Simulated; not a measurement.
# In8Pt2Yb2, PBE: a self-consistent calculation at fixed positions

Program: an electronic-structure code (development build), plane waves with its own PAW datasets. The cell is strained, with displaced atoms. It was generated, and needn't be a real material.

## Input

Lengths are in Å, energies in eV and positions fractional. Keys for the starting density, mixing and convergence are left out.

```yaml
crystal:
  lattice:
    - [4.376151, 0.124571, -0.002314]
    - [1.956169, -8.388975, -0.14361]
    - [0.003913, -0.129387, -7.888419]
  atoms:
    - { symbol: In, position: [0.526895, 0.000991, 0.983471] }
    - { symbol: In, position: [0.49486, 0.001292, 0.483309] }
    - { symbol: Pt, position: [0.802134, 0.44147, 0.745496] }
    - { symbol: Pt, position: [0.238358, 0.548425, 0.239818] }
    - { symbol: In, position: [0.32417, 0.354252, 0.951238] }
    - { symbol: In, position: [0.708048, 0.624999, 0.451039] }
    - { symbol: In, position: [0.689183, 0.630937, 0.054606] }
    - { symbol: In, position: [0.305351, 0.367607, 0.541008] }
    - { symbol: Yb, position: [0.155071, 0.738303, 0.746348] }
    - { symbol: Yb, position: [0.889468, 0.25627, 0.230587] }
    - { symbol: In, position: [0.933636, 0.125753, 0.741451] }
    - { symbol: In, position: [0.061594, 0.856923, 0.242037] }
kpoints:
  mp_grid: { grid: [4, 2, 3], shift: [0.0, 0.5, 0.0] }
magnetization:
  spin_polarized: false
scf:
  occupations: { method: fermi_dirac }
  lower_state_search: "off"
hamiltonian:
  pseudopotentials: { kind: paw }
  xc: pbe
basis:
  ecutwfc: 420
```

## Result

- Free energy: -97423.8822 eV per cell, -8118.6569 eV per atom (its zero depends on the PAW datasets)
- Energy extrapolated to zero smearing: -97423.7300 eV per cell
- Valence electrons: 188
- k-points at the start of the run: 12
- Spin: not polarised

Electrons near each atom are the smooth valence density's integral over a sphere (radii in Å: In 1.40, Pt 1.40, Yb 1.40). The spheres may overlap, only waves up to 11 Å⁻¹ are summed, and the values aren't ionic charges.

| Atom | Electrons |
|---|---|
| In 1 | 11.44 |
| In 2 | 11.40 |
| Pt 3 | 17.03 |
| Pt 4 | 17.09 |
| In 5 | 11.54 |
| In 6 | 11.53 |
| In 7 | 11.55 |
| In 8 | 11.52 |
| Yb 9 | 21.95 |
| Yb 10 | 21.97 |
| In 11 | 11.49 |
| In 12 | 11.49 |

Long-wave Fourier components of the smooth valence density, as its integral over the cell times exp(-iG·r), in electrons:

| h k l | d, Å | Re | Im |
|---|---|---|---|
| 0 1 0 | 8.438 | -26.5 | -1.47 |
| 0 0 1 | 7.885 | 2.48 | -0.80 |
| 0 1 1 | 5.859 | -5.25 | -0.60 |
| 0 1 -1 | 5.668 | 6.20 | -3.40 |
| 1 0 0 | 4.290 | 16.1 | -2.18 |
| 0 2 0 | 4.219 | -3.67 | -0.77 |
| 1 1 0 | 4.175 | 11.2 | -0.91 |
| 0 0 2 | 3.943 | -33.6 | -5.73 |
| 1 0 -1 | 3.778 | -4.70 | 2.84 |
| 0 2 1 | 3.772 | -8.44 | 0.48 |
| 1 0 1 | 3.759 | 4.13 | 1.42 |
| 1 1 1 | 3.706 | -0.16 | 2.87 |
| 1 1 -1 | 3.674 | 4.66 | -0.71 |
| 0 2 -1 | 3.669 | 1.28 | -0.03 |

This state isn't known to be the ground state.
